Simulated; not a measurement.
# Tm2Ge4, r2SCAN: a self-consistent calculation at fixed positions

Program: an electronic-structure code (development build), plane waves with its own PAW datasets. The cell is strained, with displaced atoms. It was generated, and needn't be a real material.

## Input

Lengths are in Å, energies in eV and positions fractional. Keys for the starting density, mixing and convergence are left out.

```yaml
crystal:
  lattice:
    - [4.005834, -0.069345, 0.063867]
    - [2.139273, -7.999785, -0.046428]
    - [-0.061684, -0.038489, -3.973441]
  atoms:
    - { symbol: Tm, position: [0.119038, 0.768173, 0.711701] }
    - { symbol: Tm, position: [0.9787, 0.236999, 0.267063] }
    - { symbol: Ge, position: [0.754461, 0.483109, 0.829058] }
    - { symbol: Ge, position: [0.241915, 0.48559, 0.264925] }
    - { symbol: Ge, position: [0.515634, 0.093142, 0.733526] }
    - { symbol: Ge, position: [0.421208, 0.913532, 0.223932] }
kpoints:
  mp_grid: { grid: [5, 3, 5], shift: [0.5, 0.5, 0.0] }
magnetization:
  spin_polarized: false
scf:
  occupations: { method: fermi_dirac, width: 0.0123 }
  lower_state_search: standard
hamiltonian:
  pseudopotentials: { kind: paw }
  xc: r2scan
basis:
  ecutwfc: 500
```

## Result

- Free energy: -43056.6818 eV per cell, -7176.1136 eV per atom (its zero depends on the PAW datasets)
- Energy extrapolated to zero smearing: -43056.6771 eV per cell
- Valence electrons: 102
- k-points at the start of the run: 38
- Spin: not polarised

Electrons near each atom are the smooth valence density's integral over a sphere (radii in Å: Tm 1.40, Ge 1.40). The spheres may overlap, only waves up to 11 Å⁻¹ are summed, and the values aren't ionic charges.

| Atom | Electrons |
|---|---|
| Tm 1 | 20.90 |
| Tm 2 | 21.12 |
| Ge 3 | 13.00 |
| Ge 4 | 13.05 |
| Ge 5 | 13.01 |
| Ge 6 | 13.05 |

Long-wave Fourier components of the smooth valence density, as the integral over the cell of the density times exp(-iG·r), in electrons:

| h k l | d, Å | Re | Im |
|---|---|---|---|
| 0 1 0 | 7.960 | 0.23 | -3.13 |
| 0 2 0 | 3.980 | -4.23 | 5.11 |
| 0 0 1 | 3.971 | -1.32 | -1.68 |
| 1 1 0 | 3.914 | 2.60 | -8.57 |
| 1 0 0 | 3.850 | 11.1 | -14.0 |
| 0 1 1 | 3.583 | -26.5 | 0.43 |
| 0 1 -1 | 3.525 | 18.2 | -2.80 |
| 1 2 0 | 3.251 | -27.4 | 8.53 |
| 1 -1 0 | 3.143 | -30.0 | -0.93 |
| 0 2 1 | 2.840 | 19.9 | 1.29 |
| 1 1 -1 | 2.825 | 18.2 | -15.5 |
| 1 0 -1 | 2.815 | 6.27 | 12.3 |
| 0 2 -1 | 2.783 | -1.96 | 3.79 |
| 1 1 1 | 2.752 | -23.1 | -0.59 |

This state isn't known to be the ground state. Spin polarisation was switched off, and a magnetic state may lie much lower.
